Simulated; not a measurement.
# Si2Al3Dy2, r2SCAN: a self-consistent calculation at fixed positions

Program: an electronic-structure code (development build), plane waves with its own PAW datasets. The cell is strained, with displaced atoms. It was generated, and needn't be a real material.

## Input

Lengths are in Å, energies in eV and positions fractional. Keys for the starting density, mixing and convergence are left out.

```yaml
crystal:
  lattice:
    - [-0.006705, 3.930947, 0.071351]
    - [4.935849, -1.973909, -0.001237]
    - [1.173798, -0.11656, -6.203658]
  atoms:
    - { symbol: Si, position: [0.102563, 0.216204, 0.36323] }
    - { symbol: Si, position: [0.908712, 0.860034, 0.605759] }
    - { symbol: Al, position: [0.33731, 0.606456, 0.852285] }
    - { symbol: Al, position: [0.696841, 0.39295, 0.114227] }
    - { symbol: Dy, position: [0.587068, 0.238655, 0.671349], spin: 5.0 }
    - { symbol: Dy, position: [0.408704, 0.752594, 0.325661], spin: -5.0 }
    - { symbol: Al, position: [0.991977, 0.975204, 0.008082] }
kpoints:
  mp_grid: { grid: [5, 4, 3], shift: [0.0, 0.5, 0.5] }
magnetization:
  spin_polarized: true
scf:
  occupations: { method: fermi_dirac }
hamiltonian:
  pseudopotentials: { kind: paw }
  xc: r2scan
basis:
  ecutwfc: 500
```

## Result

- Free energy: -24138.1379 eV per cell, -3448.3054 eV per atom (its zero depends on the PAW datasets)
- Energy extrapolated to zero smearing: -24138.0774 eV per cell
- Valence electrons: 57
- k-points at the start of the run: 30
- Spin: collinear
- Total spin moment of the cell: about 0.0 μB

Electrons near each atom are the smooth valence density's integral over a sphere (radii in Å: Si 1.40, Al 1.40, Dy 1.40). The spheres may overlap, only waves up to 11 Å⁻¹ are summed, and the values aren't ionic charges. The spin moments are the program's own, from other spheres that don't overlap.

| Atom | Electrons | Spin moment, μB |
|---|---|---|
| Si 1 | 3.92 | 0.00 |
| Si 2 | 3.90 | 0.00 |
| Al 3 | 2.22 | 0.00 |
| Al 4 | 2.28 | 0.00 |
| Dy 5 | 18.05 | 4.93 |
| Dy 6 | 18.09 | -4.92 |
| Al 7 | 2.17 | 0.00 |

Long-wave Fourier components of the smooth valence density, as its integral over the cell times exp(-iG·r), in electrons:

| h k l | d, Å | Re | Im |
|---|---|---|---|
| 0 0 1 | 6.209 | -15.8 | -0.38 |
| 0 1 0 | 4.853 | 2.59 | -0.23 |
| 0 1 1 | 4.206 | 21.3 | 1.43 |
| 1 0 0 | 3.646 | -21.2 | -0.28 |
| 1 -1 0 | 3.638 | -12.6 | 0.81 |
| 0 1 -1 | 3.529 | -23.7 | -0.61 |
| 1 -1 -1 | 3.287 | -13.7 | -0.26 |
| 1 0 1 | 3.191 | -3.46 | -0.21 |
| 0 0 2 | 3.104 | -13.8 | -0.32 |
| 1 0 -1 | 3.099 | 21.1 | 0.49 |
| 1 -1 1 | 3.009 | 23.9 | -0.41 |
| 0 1 2 | 2.858 | -18.7 | -1.12 |
| 1 1 0 | 2.502 | 10.7 | 0.49 |
| 1 -2 0 | 2.493 | 17.3 | -0.79 |

This state isn't known to be the ground state. An open f shell has many self-consistent states, and a run often ends in a higher one.
